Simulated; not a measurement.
# FeBr2, r2SCAN: a self-consistent calculation at fixed positions

Program: an electronic-structure code (development build), plane waves with its own PAW datasets. The cell is a known structure type with other elements put in, then strained and with its atoms displaced. It was generated, and needn't be a real material.

## Input

Lengths are in Å, energies in eV and positions fractional. Keys for the starting density, mixing and convergence are left out.

```yaml
crystal:
  lattice:
    - [3.751138, -0.009128, -0.016271]
    - [-1.883474, 3.251619, 0.019259]
    - [-0.021128, -2.143863, 6.1041]
  atoms:
    - { symbol: Fe, position: [0.001305, 0.993534, 0.991057] }
    - { symbol: Br, position: [0.592676, 0.188124, 0.765967] }
    - { symbol: Br, position: [0.431046, 0.836067, 0.225132] }
kpoints:
  mp_grid: { grid: [6, 6, 3], shift: [0.0, 0.5, 0.5] }
magnetization:
  spin_polarized: false
scf:
  occupations: { method: gaussian, width: 0.0964 }
  lower_state_search: "off"
hamiltonian:
  pseudopotentials: { kind: paw }
  xc: r2scan
basis:
  ecutwfc: 500
```

## Result

- Free energy: -10072.1570 eV per cell, -3357.3857 eV per atom (its zero depends on the PAW datasets)
- Energy extrapolated to zero smearing: -10072.1570 eV per cell
- Valence electrons: 30
- k-points at the start of the run: 54
- Spin: not polarised

Electrons near each atom are the smooth valence density's integral over a sphere (radii in Å: Fe 1.40, Br 1.40). The spheres may overlap, only waves up to 11 Å⁻¹ are summed, and the values aren't ionic charges.

| Atom | Electrons |
|---|---|
| Fe 1 | 15.32 |
| Br 2 | 6.12 |
| Br 3 | 6.10 |

Long-wave Fourier components of the smooth valence density, as the integral over the cell of the density times exp(-iG·r), in electrons:

| h k l | d, Å | Re | Im |
|---|---|---|---|
| 0 0 1 | 6.111 | 15.9 | 0.85 |
| 1 -1 0 | 3.211 | 6.52 | -0.59 |
| 0 1 -1 | 3.193 | 6.56 | 0.37 |
| 1 0 0 | 3.190 | 6.26 | 0.32 |
| 0 1 0 | 3.067 | 14.2 | 0.28 |
| 1 0 -1 | 3.060 | 13.7 | -0.96 |
| 1 -1 1 | 3.057 | 14.2 | 0.17 |
| 0 0 2 | 3.056 | 5.82 | 0.98 |
| 1 -1 -1 | 2.668 | 7.59 | -1.05 |
| 1 0 1 | 2.641 | 7.94 | 0.64 |
| 0 1 -2 | 2.641 | 7.66 | -0.36 |
| 0 1 1 | 2.439 | 13.2 | 0.83 |
| 1 0 -2 | 2.433 | 13.2 | -1.63 |
| 1 -1 2 | 2.421 | 13.1 | 0.81 |

This state isn't known to be the ground state. Spin polarisation was switched off, and a magnetic state may lie much lower.
